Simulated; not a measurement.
# Sr2MoFeO6, r2SCAN: a self-consistent calculation at fixed positions

Program: an electronic-structure code (development build), plane waves with its own PAW datasets. The cell is strained, with displaced atoms. It was generated, and needn't be a real material.

## Input

Lengths are in Å, energies in eV and positions fractional. Keys for the starting density, mixing and convergence are left out.

```yaml
crystal:
  lattice:
    - [-0.014483, 5.5548, -0.011444]
    - [5.579699, -0.014483, 0.088832]
    - [2.719584, 2.778278, -3.937232]
  atoms:
    - { symbol: Sr, position: [0.759205, 0.295378, 0.482193] }
    - { symbol: Sr, position: [0.262313, 0.741343, 0.479496] }
    - { symbol: Mo, position: [0.532611, 0.498863, 0.992222] }
    - { symbol: Fe, position: [0.013968, 0.011238, 0.993368] }
    - { symbol: O, position: [0.246304, 0.228262, 0.527497] }
    - { symbol: O, position: [0.767686, 0.74676, 0.48157] }
    - { symbol: O, position: [0.251988, 0.269388, 0.99462] }
    - { symbol: O, position: [0.243136, 0.761339, 0.977469] }
    - { symbol: O, position: [0.75444, 0.72623, 0.998638] }
    - { symbol: O, position: [0.756203, 0.2634, 0.98687] }
kpoints:
  mp_grid: { grid: [4, 4, 5], shift: [0.5, 0.5, 0.5] }
magnetization:
  spin_polarized: false
scf:
  occupations: { method: gaussian, width: 0.0963 }
  lower_state_search: "off"
hamiltonian:
  pseudopotentials: { kind: paw }
  xc: r2scan
basis:
  ecutwfc: 500
```

## Result

- Free energy: -19983.2203 eV per cell, -1998.3220 eV per atom (its zero depends on the PAW datasets)
- Energy extrapolated to zero smearing: -19983.2203 eV per cell
- Valence electrons: 86
- k-points at the start of the run: 40
- Spin: not polarised

Electrons near each atom are the smooth valence density's integral over a sphere (radii in Å: Sr 1.40, Mo 1.40, Fe 1.40, O 0.95). The spheres may overlap, only waves up to 11 Å⁻¹ are summed, and the values aren't ionic charges.

| Atom | Electrons |
|---|---|
| Sr 1 | 8.04 |
| Sr 2 | 8.01 |
| Mo 3 | 13.56 |
| Fe 4 | 16.58 |
| O 5 | 5.73 |
| O 6 | 5.74 |
| O 7 | 5.73 |
| O 8 | 5.70 |
| O 9 | 5.82 |
| O 10 | 5.81 |

Long-wave Fourier components of the smooth valence density, as the integral over the cell of the density times exp(-iG·r), in electrons:

| h k l | d, Å | Re | Im |
|---|---|---|---|
| 0 1 0 | 4.635 | -0.04 | -0.72 |
| 1 0 1 | 4.562 | 5.17 | 0.83 |
| 1 0 0 | 4.545 | 4.51 | 0.71 |
| 0 1 1 | 4.499 | 4.85 | -0.92 |
| 0 0 1 | 3.974 | 20.4 | 1.19 |
| 1 -1 0 | 3.946 | 20.2 | -5.23 |
| 1 1 1 | 3.926 | 20.5 | -1.85 |
| 1 -1 1 | 2.836 | 17.8 | 0.06 |
| 1 1 0 | 2.821 | 17.4 | -5.59 |
| 0 2 1 | 2.789 | 17.3 | -0.46 |
| 2 0 1 | 2.777 | 17.1 | -5.88 |
| 1 1 2 | 2.766 | 17.2 | 0.10 |
| 1 -1 -1 | 2.765 | 17.0 | -2.42 |
| 0 1 -1 | 2.423 | 2.57 | -1.31 |

This state isn't known to be the ground state. Spin polarisation was switched off, and a magnetic state may lie much lower.
